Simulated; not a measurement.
# Si2LuPt2, PBE: a self-consistent calculation at fixed positions

Program: an electronic-structure code (development build), plane waves with its own PAW datasets. The cell matches entry 1538219 of the Crystallography Open Database, at 1.036 times its volume per atom.

## Input

Lengths are in Å, energies in eV and positions fractional. Keys for the starting density, mixing and convergence are left out.

```yaml
crystal:
  lattice:
    - [0.0, 4.14442, 0.0]
    - [4.14442, 0.0, 0.0]
    - [2.07221, 2.07221, -5.029077]
  atoms:
    - { symbol: Si, position: [0.37, 0.37, 0.26] }
    - { symbol: Si, position: [0.63, 0.63, 0.74] }
    - { symbol: Lu, position: [0.0, 0.0, 0.0] }
    - { symbol: Pt, position: [0.75, 0.25, 0.5] }
    - { symbol: Pt, position: [0.25, 0.75, 0.5] }
kpoints:
  mp_grid: { grid: [5, 5, 4], shift: [0.0, 0.0, 0.0] }
magnetization:
  spin_polarized: false
scf:
  occupations: { method: fermi_dirac }
  lower_state_search: "off"
hamiltonian:
  pseudopotentials: { kind: paw }
  xc: pbe
basis:
  ecutwfc: 420
```

## Result

- Free energy: -41054.4797 eV per cell, -8210.8959 eV per atom (its zero depends on the PAW datasets)
- Energy extrapolated to zero smearing: -41054.4378 eV per cell
- Valence electrons: 69
- k-points at the start of the run: 33
- Spin: not polarised

Electrons near each atom are the smooth valence density's integral over a sphere (radii in Å: Si 1.40, Lu 1.40, Pt 1.40). The spheres may overlap, only waves up to 11 Å⁻¹ are summed, and the values aren't ionic charges.

| Atom | Electrons |
|---|---|
| Si 1 | 3.89 |
| Si 2 | 3.89 |
| Lu 3 | 22.74 |
| Pt 4 | 17.35 |
| Pt 5 | 17.35 |

Long-wave Fourier components of the smooth valence density, as its integral over the cell times exp(-iG·r), in electrons:

| h k l | d, Å | Re | Im |
|---|---|---|---|
| 0 0 1 | 5.029 | -8.72 | 0.00 |
| 0 1 0 | 3.832 | 16.8 | 0.00 |
| 0 1 1 | 3.832 | 16.8 | 0.00 |
| 1 0 0 | 3.832 | 16.8 | 0.00 |
| 1 0 1 | 3.832 | 16.8 | 0.00 |
| 1 1 1 | 2.930 | -2.44 | 0.00 |
| 1 -1 0 | 2.930 | -2.44 | 0.00 |
| 0 1 2 | 2.607 | 16.6 | 0.00 |
| 0 1 -1 | 2.607 | 16.6 | 0.00 |
| 1 0 2 | 2.607 | 16.6 | 0.00 |
| 1 0 -1 | 2.607 | 16.6 | 0.00 |
| 1 1 0 | 2.532 | 33.3 | 0.00 |
| 1 1 2 | 2.532 | 33.3 | 0.00 |
| 1 -1 1 | 2.532 | 33.3 | 0.00 |

This state isn't known to be the ground state.
